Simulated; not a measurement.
# Y8O8, a composed functional: a self-consistent calculation at fixed positions

Program: an electronic-structure code (development build), plane waves with its own PAW datasets. The cell is a known structure type with other elements put in, then strained and with its atoms displaced. It was generated, and needn't be a real material.

## Input

Lengths are in Å, energies in eV and positions fractional. Keys for the starting density, mixing and convergence are left out.

```yaml
crystal:
  lattice:
    - [6.679459, 0.144468, 0.176752]
    - [0.146003, 6.532634, 0.044665]
    - [-3.108009, -0.031323, 5.928861]
  atoms:
    - { symbol: "Y", position: [0.25101, 0.617339, 0.999825] }
    - { symbol: "Y", position: [0.749592, 0.128787, 0.499852] }
    - { symbol: "Y", position: [0.753888, 0.370198, 0.002908] }
    - { symbol: "Y", position: [0.249474, 0.887628, 0.496131] }
    - { symbol: "Y", position: [0.249542, 0.128009, 0.996996] }
    - { symbol: "Y", position: [0.758002, 0.616937, 0.502864] }
    - { symbol: "Y", position: [0.740486, 0.87539, 0.992545] }
    - { symbol: "Y", position: [0.252412, 0.387087, 0.500587] }
    - { symbol: O, position: [0.990515, 0.149436, 0.198184] }
    - { symbol: O, position: [0.004616, 0.645128, 0.30605] }
    - { symbol: O, position: [0.00514, 0.852023, 0.80187] }
    - { symbol: O, position: [0.997325, 0.357385, 0.692584] }
    - { symbol: O, position: [0.459711, 0.099438, 0.744852] }
    - { symbol: O, position: [0.545403, 0.596477, 0.748637] }
    - { symbol: O, position: [0.557567, 0.898675, 0.256118] }
    - { symbol: O, position: [0.434187, 0.408019, 0.240446] }
kpoints:
  mp_grid: { grid: [3, 3, 3], shift: [0.0, 0.5, 0.5] }
magnetization:
  spin_polarized: false
scf:
  occupations: { method: fermi_dirac, width: 0.0179 }
  lower_state_search: "off"
hamiltonian:
  pseudopotentials: { kind: paw }
  xc: { exchange: { rpw86: 0.7, slater: 0.3 }, correlation: pbe }
basis:
  ecutwfc: 420
```

## Result

- Free energy: -35196.5938 eV per cell, -2199.7871 eV per atom (its zero depends on the PAW datasets)
- Energy extrapolated to zero smearing: -35196.5897 eV per cell
- Valence electrons: 136
- k-points at the start of the run: 14
- Spin: not polarised

Electrons near each atom are the smooth valence density's integral over a sphere (radii in Å: Y 1.40, O 0.95). The spheres may overlap, only waves up to 11 Å⁻¹ are summed, and the values aren't ionic charges.

| Atom | Electrons |
|---|---|
| Y 1 | 9.20 |
| Y 2 | 9.05 |
| Y 3 | 9.16 |
| Y 4 | 9.04 |
| Y 5 | 8.91 |
| Y 6 | 8.94 |
| Y 7 | 8.91 |
| Y 8 | 8.95 |
| O 9 | 5.64 |
| O 10 | 5.63 |
| O 11 | 5.62 |
| O 12 | 5.65 |
| O 13 | 5.63 |
| O 14 | 5.62 |
| O 15 | 5.61 |
| O 16 | 5.67 |

Long-wave Fourier components of the smooth valence density, as the integral over the cell of the density times exp(-iG·r), in electrons:

| h k l | d, Å | Re | Im |
|---|---|---|---|
| 0 1 0 | 6.528 | -1.21 | -0.96 |
| 0 0 1 | 6.009 | -0.41 | 0.36 |
| 1 0 0 | 5.993 | 1.24 | -0.03 |
| 1 0 -1 | 5.674 | -0.28 | 0.33 |
| 1 1 0 | 4.517 | -3.75 | 0.92 |
| 0 1 1 | 4.447 | 3.68 | -0.06 |
| 0 1 -1 | 4.395 | 3.93 | -0.60 |
| 1 1 -1 | 4.351 | -0.93 | 0.61 |
| 1 -1 0 | 4.319 | 2.24 | 1.50 |
| 1 -1 -1 | 4.217 | -1.30 | 1.50 |
| 1 0 1 | 3.535 | -1.12 | -0.49 |
| 1 0 -2 | 3.339 | 2.89 | -0.52 |
| 2 0 -1 | 3.332 | -1.43 | -1.85 |
| 0 2 0 | 3.264 | 3.58 | -0.06 |

This state isn't known to be the ground state.
